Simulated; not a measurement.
# FeVF5, r2SCAN +U: a self-consistent calculation at fixed positions

Program: an electronic-structure code (development build), plane waves with its own PAW datasets. The cell is a known structure type with other elements put in, at an estimated volume. It was generated, and needn't be a real material.

## Input

Lengths are in Å, energies in eV and positions fractional. Keys for the starting density, mixing and convergence are left out.

```yaml
crystal:
  lattice:
    - [0.0, 0.0, 3.52142933]
    - [3.67689099, -3.07013913, 1.76071467]
    - [3.67689099, 3.07013913, -1.76071467]
  atoms:
    - { symbol: Fe, position: [0.0, 0.0, 0.0], spin: 4.0 }
    - { symbol: V, position: [0.0, 0.5, 0.5], spin: 2.0 }
    - { symbol: F, position: [0.0, 0.742, 0.742] }
    - { symbol: F, position: [0.0, 0.258, 0.258] }
    - { symbol: F, position: [0.5, 0.5, 0.5] }
    - { symbol: F, position: [0.709, 0.791, 0.209] }
    - { symbol: F, position: [0.291, 0.209, 0.791] }
kpoints:
  mp_grid: { grid: [6, 4, 4], shift: [0.0, 0.5, 0.5] }
magnetization:
  spin_polarized: true
scf:
  occupations: { method: fermi_dirac }
hamiltonian:
  pseudopotentials: { kind: paw }
  xc: r2scan
  hubbard:
    projectors: all-electron-ortho-atomic
    sites:
      - { species: Fe, l: d, u_eff: 1.53 }
      - { species: V, l: d, u_eff: 1.94 }
basis:
  ecutwfc: 500
```

## Result

- Free energy: -11454.3438 eV per cell, -1636.3348 eV per atom (its zero depends on the PAW datasets)
- Energy extrapolated to zero smearing: -11454.3436 eV per cell
- Valence electrons: 64
- k-points at the start of the run: 32
- Spin: collinear
- Total spin moment of the cell: about 2.0 μB

Electrons near each atom are the smooth valence density's integral over a sphere (radii in Å: Fe 1.40, V 1.40, F 0.96). The spheres may overlap, only waves up to 11 Å⁻¹ are summed, and the values aren't ionic charges. The spin moments are the program's own, from other spheres that don't overlap.

| Atom | Electrons | Spin moment, μB |
|---|---|---|
| Fe 1 | 15.46 | 3.34 |
| V 2 | 15.10 | -1.37 |
| F 3 | 6.86 | 0.04 |
| F 4 | 6.86 | 0.04 |
| F 5 | 6.95 | -0.04 |
| F 6 | 6.84 | 0.03 |
| F 7 | 6.84 | 0.03 |

Long-wave Fourier components of the smooth valence density, as its integral over the cell times exp(-iG·r), in electrons:

| h k l | d, Å | Re | Im |
|---|---|---|---|
| 0 1 0 | 4.713 | -0.68 | 0.00 |
| 0 0 1 | 4.713 | -0.68 | 0.00 |
| 0 1 1 | 3.677 | 27.7 | 0.00 |
| 1 1 0 | 3.176 | -3.14 | 0.00 |
| 1 0 -1 | 3.176 | -3.14 | 0.00 |
| 0 1 -1 | 3.070 | 26.7 | 0.00 |
| 1 0 0 | 3.055 | 22.5 | 0.00 |
| 1 1 -1 | 3.055 | 22.3 | 0.00 |
| 0 2 0 | 2.357 | 3.74 | 0.00 |
| 0 0 2 | 2.357 | 3.74 | 0.00 |
| 1 1 1 | 2.350 | 0.19 | 0.00 |
| 1 2 0 | 2.350 | 0.15 | 0.00 |
| 1 -1 -1 | 2.350 | 0.19 | 0.00 |
| 1 0 -2 | 2.350 | 0.15 | 0.00 |

This state isn't known to be the ground state.
